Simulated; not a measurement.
# Ru2SmSn2, PBE: a self-consistent calculation at fixed positions

Program: an electronic-structure code (development build), plane waves with its own PAW datasets. The cell is a known structure type with other elements put in, at an estimated volume. It was generated, and needn't be a real material.

## Input

Lengths are in Å, energies in eV and positions fractional. Keys for the starting density, mixing and convergence are left out.

```yaml
crystal:
  lattice:
    - [0.0, 4.5013308, 0.0]
    - [4.5013308, 0.0, 0.0]
    - [2.2506649, 2.2506649, -5.29114874]
  atoms:
    - { symbol: Ru, position: [0.75, 0.25, 0.5] }
    - { symbol: Ru, position: [0.25, 0.75, 0.5] }
    - { symbol: Sm, position: [0.0, 0.0, 0.0] }
    - { symbol: Sn, position: [0.375, 0.375, 0.25] }
    - { symbol: Sn, position: [0.625, 0.625, 0.75] }
kpoints:
  mp_grid: { grid: [4, 4, 4], shift: [0.0, 0.0, 0.0] }
magnetization:
  spin_polarized: true
scf:
  occupations: { method: fermi_dirac, width: 0.0143 }
hamiltonian:
  pseudopotentials: { kind: paw }
  xc: pbe
basis:
  ecutwfc: 420
```

## Result

- Free energy: -32051.2592 eV per cell, -6410.2518 eV per atom (its zero depends on the PAW datasets)
- Energy extrapolated to zero smearing: -32051.2551 eV per cell
- Valence electrons: 76
- k-points at the start of the run: 36 (the crystal's symmetry wasn't imposed)
- Spin: collinear
- Total spin moment of the cell: about 5.8 μB

Electrons near each atom are the smooth valence density's integral over a sphere (radii in Å: Ru 1.40, Sm 1.40, Sn 1.40). The spheres may overlap, only waves up to 11 Å⁻¹ are summed, and the values aren't ionic charges. The spin moments are the program's own, from other spheres that don't overlap.

| Atom | Electrons | Spin moment, μB |
|---|---|---|
| Ru 1 | 15.15 | -0.04 |
| Ru 2 | 15.15 | -0.04 |
| Sm 3 | 13.67 | 5.66 |
| Sn 4 | 12.65 | 0.00 |
| Sn 5 | 12.65 | 0.00 |

Long-wave Fourier components of the smooth valence density, as its integral over the cell times exp(-iG·r), in electrons:

| h k l | d, Å | Re | Im |
|---|---|---|---|
| 0 0 1 | 5.291 | -14.4 | 0.00 |
| 0 1 0 | 4.142 | -3.29 | 0.00 |
| 1 0 0 | 4.142 | -3.29 | 0.00 |
| 0 1 1 | 4.142 | -3.29 | 0.00 |
| 1 0 1 | 4.142 | -3.29 | 0.00 |
| 1 -1 0 | 3.183 | 5.95 | 0.00 |
| 1 1 1 | 3.183 | 5.95 | 0.00 |
| 0 1 -1 | 2.776 | 18.8 | 0.00 |
| 1 0 -1 | 2.776 | 18.8 | 0.00 |
| 0 1 2 | 2.776 | 18.8 | 0.00 |
| 1 0 2 | 2.776 | 18.8 | 0.00 |
| 1 1 0 | 2.728 | 25.5 | 0.00 |
| 1 -1 1 | 2.728 | 25.5 | 0.00 |
| 1 -1 -1 | 2.728 | 25.5 | 0.00 |

This state isn't known to be the ground state. An open f shell has many self-consistent states, and a run often ends in a higher one.
